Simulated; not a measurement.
# Cu16Zn16, r2SCAN: a self-consistent calculation at fixed positions

Program: an electronic-structure code (development build), plane waves with its own PAW datasets. The cell is a slab in vacuum. It was generated, and needn't be a real material.

## Input

Lengths are in Å, energies in eV and positions fractional. Keys for the starting density, mixing and convergence are left out.

```yaml
crystal:
  lattice:
    - [2.95149, 0.0, 0.0]
    - [0.05338, 2.975479, 0.0]
    - [0.0, 0.0, 62.71451963]
  atoms:
    - { symbol: Cu, position: [0.930827, 0.904137, 0.16135713] }
    - { symbol: Cu, position: [0.984761, 0.056908, 0.20647402] }
    - { symbol: Cu, position: [0.916603, 0.035273, 0.25338483] }
    - { symbol: Cu, position: [0.951453, 0.993932, 0.30134239] }
    - { symbol: Cu, position: [0.955553, 0.930028, 0.34686806] }
    - { symbol: Cu, position: [0.931781, 0.993623, 0.39634341] }
    - { symbol: Cu, position: [0.897043, 0.975881, 0.44330114] }
    - { symbol: Cu, position: [0.869534, 0.039098, 0.48637596] }
    - { symbol: Cu, position: [0.010158, 0.849571, 0.53875245] }
    - { symbol: Cu, position: [0.851281, 0.036636, 0.58239125] }
    - { symbol: Cu, position: [0.905821, 0.008479, 0.63754073] }
    - { symbol: Cu, position: [0.936917, 0.921718, 0.67822696] }
    - { symbol: Cu, position: [0.921613, 0.949083, 0.72298561] }
    - { symbol: Cu, position: [0.860537, 0.828295, 0.7675313] }
    - { symbol: Cu, position: [0.891258, 0.921916, 0.81889351] }
    - { symbol: Cu, position: [0.852892, 0.879365, 0.8644652] }
    - { symbol: Zn, position: [0.466522, 0.503518, 0.1355348] }
    - { symbol: Zn, position: [0.579298, 0.553825, 0.18140698] }
    - { symbol: Zn, position: [0.504109, 0.486479, 0.2309852] }
    - { symbol: Zn, position: [0.431115, 0.456147, 0.2816535] }
    - { symbol: Zn, position: [0.420837, 0.486557, 0.32604307] }
    - { symbol: Zn, position: [0.440934, 0.507218, 0.36967736] }
    - { symbol: Zn, position: [0.461681, 0.45379, 0.41764756] }
    - { symbol: Zn, position: [0.398032, 0.482578, 0.46509889] }
    - { symbol: Zn, position: [0.464428, 0.403419, 0.51120568] }
    - { symbol: Zn, position: [0.396689, 0.430829, 0.56224395] }
    - { symbol: Zn, position: [0.361329, 0.402394, 0.60552631] }
    - { symbol: Zn, position: [0.371913, 0.441463, 0.65294967] }
    - { symbol: Zn, position: [0.376156, 0.366227, 0.70033602] }
    - { symbol: Zn, position: [0.328226, 0.482621, 0.74610894] }
    - { symbol: Zn, position: [0.360304, 0.324138, 0.79474689] }
    - { symbol: Zn, position: [0.309856, 0.497348, 0.84015073] }
kpoints:
  mp_grid: { grid: [6, 6, 1], shift: [0.0, 0.0, 0.0] }
magnetization:
  spin_polarized: false
scf:
  occupations: { method: cold, width: 0.092 }
  lower_state_search: "off"
hamiltonian:
  pseudopotentials: { kind: paw }
  xc: r2scan
efield:
  axis: 3
  dipole_correction: true
basis:
  ecutwfc: 500
```

## Result

- Free energy: -159305.6295 eV per cell, -4978.3009 eV per atom (its zero depends on the PAW datasets)
- Energy extrapolated to zero smearing: -159305.6299 eV per cell
- Valence electrons: 496
- k-points at the start of the run: 20
- Spin: not polarised

Electrons near each atom are the smooth valence density's integral over a sphere (radii in Å: Cu 1.40, Zn 1.40). The spheres may overlap, only waves up to 11 Å⁻¹ are summed, and the values aren't ionic charges.

| Atom | Electrons |
|---|---|
| Cu 1 | 19.05 |
| Cu 2 | 18.64 |
| Cu 3 | 18.62 |
| Cu 4 | 18.87 |
| Cu 5 | 18.86 |
| Cu 6 | 18.72 |
| Cu 7 | 18.76 |
| Cu 8 | 18.83 |
| Cu 9 | 18.62 |
| Cu 10 | 18.92 |
| Cu 11 | 18.94 |
| Cu 12 | 18.75 |
| Cu 13 | 18.77 |
| Cu 14 | 18.73 |
| Cu 15 | 18.80 |
| Cu 16 | 18.32 |
| Zn 17 | 11.10 |
| Zn 18 | 11.97 |
| Zn 19 | 11.54 |
| Zn 20 | 11.50 |
| Zn 21 | 11.68 |
| Zn 22 | 11.48 |
| Zn 23 | 11.56 |
| Zn 24 | 11.69 |
| Zn 25 | 11.41 |
| Zn 26 | 11.76 |
| Zn 27 | 11.39 |
| Zn 28 | 11.89 |
| Zn 29 | 11.61 |
| Zn 30 | 11.71 |
| Zn 31 | 11.40 |
| Zn 32 | 11.59 |

Long-wave Fourier components of the smooth valence density, as its integral over the cell times exp(-iG·r), in electrons:

| h k l | d, Å | Re | Im |
|---|---|---|---|
| 0 0 1 | 62.715 | -148 | 4.03 |
| 0 0 2 | 31.357 | -107 | 3.93 |
| 0 0 3 | 20.905 | -46.1 | -0.14 |
| 0 0 4 | 15.679 | -2.28 | 4.73 |
| 0 0 5 | 12.543 | 23.5 | -3.90 |
| 0 0 6 | 10.452 | 39.5 | -6.33 |
| 0 0 7 | 8.959 | 28.1 | -6.60 |
| 0 0 8 | 7.839 | -10.1 | 5.28 |
| 0 0 9 | 6.968 | -7.15 | 3.06 |
| 0 0 10 | 6.271 | -32.1 | 11.5 |
| 0 0 11 | 5.701 | -9.20 | -13.8 |
| 0 0 12 | 5.226 | 10.8 | 15.6 |
| 0 0 13 | 4.824 | 2.37 | -11.2 |
| 0 0 14 | 4.480 | 15.0 | -6.20 |

This state isn't known to be the ground state.
